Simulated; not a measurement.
# Hg4P6Cl2, a composed functional: a self-consistent calculation at fixed positions

Program: an electronic-structure code (development build), plane waves with its own PAW datasets. The cell is a known structure type with other elements put in, then strained and with its atoms displaced. It was generated, and needn't be a real material.

## Input

Lengths are in Å, energies in eV and positions fractional. Keys for the starting density, mixing and convergence are left out.

```yaml
crystal:
  lattice:
    - [4.115168, 4.648013, 0.012202]
    - [4.096505, -4.631427, 0.01746]
    - [1.34234, 0.007055, -7.562909]
  atoms:
    - { symbol: Hg, position: [0.129856, 0.850225, 0.020483] }
    - { symbol: Hg, position: [0.853023, 0.135438, 0.511573] }
    - { symbol: Hg, position: [0.652672, 0.363604, 0.913187] }
    - { symbol: Hg, position: [0.341668, 0.650659, 0.411958] }
    - { symbol: P, position: [0.16569, 0.087443, 0.683981] }
    - { symbol: P, position: [0.103255, 0.177643, 0.179329] }
    - { symbol: P, position: [0.073338, 0.470184, 0.98766] }
    - { symbol: P, position: [0.483677, 0.024608, 0.466843] }
    - { symbol: P, position: [0.410526, 0.338287, 0.172862] }
    - { symbol: P, position: [0.347011, 0.408424, 0.7016] }
    - { symbol: Cl, position: [0.62136, 0.889998, 0.942246] }
    - { symbol: Cl, position: [0.874632, 0.633078, 0.435385] }
kpoints:
  mp_grid: { grid: [3, 3, 3], shift: [0.0, 0.0, 0.5] }
magnetization:
  spin_polarized: false
scf:
  occupations: { method: fermi_dirac, width: 0.0278 }
  lower_state_search: "off"
hamiltonian:
  pseudopotentials: { kind: paw }
  xc: { exchange: r2scan, correlation: pbe }
basis:
  ecutwfc: 500
```

## Result

- Free energy: -62026.2205 eV per cell, -5168.8517 eV per atom (its zero depends on the PAW datasets)
- Energy extrapolated to zero smearing: -62026.2205 eV per cell
- Valence electrons: 124
- k-points at the start of the run: 14
- Spin: not polarised

Electrons near each atom are the smooth valence density's integral over a sphere (radii in Å: Hg 1.40, P 1.39, Cl 1.28). The spheres may overlap, only waves up to 11 Å⁻¹ are summed, and the values aren't ionic charges.

| Atom | Electrons |
|---|---|
| Hg 1 | 18.61 |
| Hg 2 | 18.60 |
| Hg 3 | 18.59 |
| Hg 4 | 18.54 |
| P 5 | 4.51 |
| P 6 | 4.87 |
| P 7 | 4.52 |
| P 8 | 4.38 |
| P 9 | 4.72 |
| P 10 | 4.46 |
| Cl 11 | 6.19 |
| Cl 12 | 6.18 |

Long-wave Fourier components of the smooth valence density, as its integral over the cell times exp(-iG·r), in electrons:

| h k l | d, Å | Re | Im |
|---|---|---|---|
| 0 0 1 | 7.568 | 0.96 | -1.60 |
| 1 0 0 | 6.109 | 1.96 | -3.63 |
| 0 1 0 | 6.087 | 0.48 | -1.82 |
| 1 0 1 | 5.088 | -15.3 | -5.78 |
| 0 1 1 | 5.071 | 12.7 | 2.81 |
| 1 -1 0 | 4.640 | -10.4 | 0.17 |
| 1 0 -1 | 4.478 | 13.6 | 0.52 |
| 0 1 -1 | 4.472 | -15.6 | 0.42 |
| 1 1 0 | 4.045 | 44.5 | 3.70 |
| 1 -1 1 | 3.958 | 10.2 | -40.8 |
| 1 -1 -1 | 3.953 | -6.44 | -43.6 |
| 1 1 1 | 3.852 | 0.72 | 0.03 |
| 0 0 2 | 3.784 | 46.4 | 20.6 |
| 1 0 2 | 3.422 | 1.45 | -9.20 |

This state isn't known to be the ground state.
